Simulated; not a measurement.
# Hg, a composed functional: a self-consistent calculation at fixed positions

Program: an electronic-structure code (development build), plane waves with its own PAW datasets. The cell is a known structure type with other elements put in, at an estimated volume. It was generated, and needn't be a real material.

## Input

Lengths are in Å, energies in eV and positions fractional. Keys for the starting density, mixing and convergence are left out.

```yaml
crystal:
  lattice:
    - [-1.996853, 1.996853, 1.64734]
    - [1.996853, -1.996853, 1.64734]
    - [1.996853, 1.996853, -1.64734]
  atoms:
    - { symbol: Hg, position: [0.0, 0.0, 0.0] }
kpoints:
  mp_grid: { grid: [7, 7, 6], shift: [0.0, 0.0, 0.0] }
magnetization:
  spin_polarized: false
scf:
  occupations: { method: fermi_dirac }
  lower_state_search: "off"
hamiltonian:
  pseudopotentials: { kind: paw }
  xc: { exchange: rpbe, correlation: pbe }
basis:
  ecutwfc: 420
```

## Result

- Free energy: -13828.0420 eV per cell, -13828.0420 eV per atom (its zero depends on the PAW datasets)
- Energy extrapolated to zero smearing: -13828.0385 eV per cell
- Valence electrons: 20
- k-points at the start of the run: 88
- Spin: not polarised

Electrons near each atom are the smooth valence density's integral over a sphere (radii in Å: Hg 1.40). The spheres may overlap, only waves up to 11 Å⁻¹ are summed, and the values aren't ionic charges.

| Atom | Electrons |
|---|---|
| Hg 1 | 18.50 |

Long-wave Fourier components of the smooth valence density, as its integral over the cell times exp(-iG·r), in electrons:

| h k l | d, Å | Re | Im |
|---|---|---|---|
| 0 0 1 | 2.824 | 11.9 | 0.00 |
| 1 -1 0 | 2.824 | 11.9 | 0.00 |
| 0 1 0 | 2.542 | 10.7 | 0.00 |
| 0 1 -1 | 2.542 | 10.7 | 0.00 |
| 1 0 0 | 2.542 | 10.7 | 0.00 |
| 1 0 -1 | 2.542 | 10.7 | 0.00 |
| 1 -1 1 | 1.997 | 7.77 | 0.00 |
| 1 -1 -1 | 1.997 | 7.77 | 0.00 |
| 1 1 -1 | 1.647 | 5.41 | 0.00 |
| 0 1 1 | 1.570 | 4.84 | 0.00 |
| 0 1 -2 | 1.570 | 4.84 | 0.00 |
| 1 0 1 | 1.570 | 4.84 | 0.00 |
| 1 0 -2 | 1.570 | 4.84 | 0.00 |
| 1 -2 0 | 1.570 | 4.84 | 0.00 |

This state isn't known to be the ground state.
